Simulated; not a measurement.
# Sb6Pb2Si, r2SCAN: a self-consistent calculation at fixed positions

Program: an electronic-structure code (development build), plane waves with its own PAW datasets. The cell is a crystal's, with a point defect. It was generated, and needn't be a real material.

## Input

Lengths are in Å, energies in eV and positions fractional. Keys for the starting density, mixing and convergence are left out.

```yaml
crystal:
  lattice:
    - [6.219933, -0.107817, -0.035356]
    - [-0.107817, 6.168997, 0.063021]
    - [-0.035356, 0.063021, 6.127606]
  atoms:
    - { symbol: Sb, position: [0.246251, 0.997949, 0.469601] }
    - { symbol: Sb, position: [0.529952, 0.763517, 0.974618] }
    - { symbol: Sb, position: [0.730681, 0.025645, 0.490799] }
    - { symbol: Sb, position: [0.536044, 0.273756, 0.963036] }
    - { symbol: Sb, position: [0.995992, 0.482398, 0.752023] }
    - { symbol: Sb, position: [0.981237, 0.517204, 0.281488] }
    - { symbol: Pb, position: [0.994055, 0.010571, 0.010203] }
    - { symbol: Pb, position: [0.506077, 0.515862, 0.479986] }
    - { symbol: Si, position: [0.019969, 0.218852, 0.54292] }
kpoints:
  mp_grid: { grid: [3, 3, 3], shift: [0.5, 0.0, 0.0] }
magnetization:
  spin_polarized: false
scf:
  occupations: { method: gaussian, width: 0.0131 }
  lower_state_search: "off"
hamiltonian:
  pseudopotentials: { kind: paw }
  xc: r2scan
basis:
  ecutwfc: 500
```

## Result

- Free energy: -63466.6384 eV per cell, -7051.8487 eV per atom (its zero depends on the PAW datasets)
- Energy extrapolated to zero smearing: -63466.6380 eV per cell
- Valence electrons: 122
- k-points at the start of the run: 14
- Spin: not polarised

Electrons near each atom are the smooth valence density's integral over a sphere (radii in Å: Sb 1.40, Pb 1.40, Si 1.40). The spheres may overlap, only waves up to 11 Å⁻¹ are summed, and the values aren't ionic charges.

| Atom | Electrons |
|---|---|
| Sb 1 | 13.46 |
| Sb 2 | 12.97 |
| Sb 3 | 13.35 |
| Sb 4 | 12.98 |
| Sb 5 | 13.41 |
| Sb 6 | 13.16 |
| Pb 7 | 11.94 |
| Pb 8 | 11.93 |
| Si 9 | 5.04 |

Long-wave Fourier components of the smooth valence density, as its integral over the cell times exp(-iG·r), in electrons:

| h k l | d, Å | Re | Im |
|---|---|---|---|
| 1 0 0 | 6.217 | 2.19 | 7.57 |
| 0 1 0 | 6.165 | -0.22 | -4.33 |
| 0 0 1 | 6.126 | -5.46 | 0.65 |
| 1 -1 0 | 4.455 | -4.39 | 1.79 |
| 0 1 1 | 4.390 | 2.37 | -0.42 |
| 1 0 -1 | 4.388 | -3.67 | 7.24 |
| 1 0 1 | 4.340 | -6.15 | 1.70 |
| 1 1 0 | 4.304 | -0.50 | -5.92 |
| 0 1 -1 | 4.302 | -5.32 | 4.66 |
| 1 -1 -1 | 3.642 | 8.43 | 1.41 |
| 1 -1 1 | 3.566 | 0.24 | -2.18 |
| 1 1 1 | 3.533 | 1.61 | 0.59 |
| 1 1 -1 | 3.511 | 2.43 | 3.35 |
| 2 0 0 | 3.108 | 33.1 | -7.67 |

This state isn't known to be the ground state.
